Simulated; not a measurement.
# TlB2Fe2, r2SCANh: a self-consistent calculation at fixed positions

Program: an electronic-structure code (development build), plane waves with its own PAW datasets. The cell is a known structure type with other elements put in, at an estimated volume. It was generated, and needn't be a real material.

## Input

Lengths are in Å, energies in eV and positions fractional. Keys for the starting density, mixing and convergence are left out.

```yaml
crystal:
  lattice:
    - [3.201242, 0.0, 0.0]
    - [1.600621, -6.048737, 0.0]
    - [0.0, 0.0, -3.148672]
  atoms:
    - { symbol: Tl, position: [0.0, 0.0, 0.0] }
    - { symbol: B, position: [0.22, 0.56, 0.0] }
    - { symbol: B, position: [0.78, 0.44, 0.0] }
    - { symbol: Fe, position: [0.352, 0.296, 0.5] }
    - { symbol: Fe, position: [0.648, 0.704, 0.5] }
kpoints:
  mp_grid: { grid: [4, 2, 4], shift: [0, 0, 0] }
magnetization:
  spin_polarized: false
scf:
  occupations: { method: fermi_dirac }
hamiltonian:
  pseudopotentials: { kind: paw }
  xc: r2scanh
basis:
  ecutwfc: 500
```

## Result

The hybrid ran on the mesh above. Its free energy and density were then corrected to a 6×3×6 mesh, by adding the change that an r2SCAN run showed between the two meshes.

- Free energy: -20735.5267 eV per cell, -4147.1053 eV per atom (its zero depends on the PAW datasets)
- Valence electrons: 51
- k-points at the start of the run: 18
- Spin: not polarised

Electrons near each atom are the smooth valence density's integral over a sphere (radii in Å: Tl 1.40, B 1.15, Fe 1.40). The spheres may overlap, only waves up to 11 Å⁻¹ are summed, and the values aren't ionic charges.

| Atom | Electrons |
|---|---|
| Tl 1 | 11.43 |
| B 2 | 3.00 |
| B 3 | 3.00 |
| Fe 4 | 15.72 |
| Fe 5 | 15.72 |

Long-wave Fourier components of the smooth valence density, as its integral over the cell times exp(-iG·r), in electrons:

| h k l | d, Å | Re | Im |
|---|---|---|---|
| 0 1 0 | 6.049 | -2.03 | 0.00 |
| 0 0 1 | 3.149 | -13.5 | 0.00 |
| 1 0 0 | 3.095 | -6.29 | 0.00 |
| 1 1 0 | 3.095 | -6.30 | 0.00 |
| 0 2 0 | 3.024 | -10.3 | 0.00 |
| 0 1 1 | 2.793 | 10.4 | 0.00 |
| 0 1 -1 | 2.793 | 10.4 | 0.00 |
| 1 2 0 | 2.507 | 23.7 | 0.00 |
| 1 -1 0 | 2.507 | 23.7 | 0.00 |
| 1 0 1 | 2.207 | 15.8 | 0.00 |
| 1 0 -1 | 2.207 | 15.8 | 0.00 |
| 1 1 1 | 2.207 | 15.8 | 0.00 |
| 1 1 -1 | 2.207 | 15.8 | 0.00 |
| 0 2 1 | 2.181 | 20.7 | 0.00 |

This state isn't known to be the ground state.
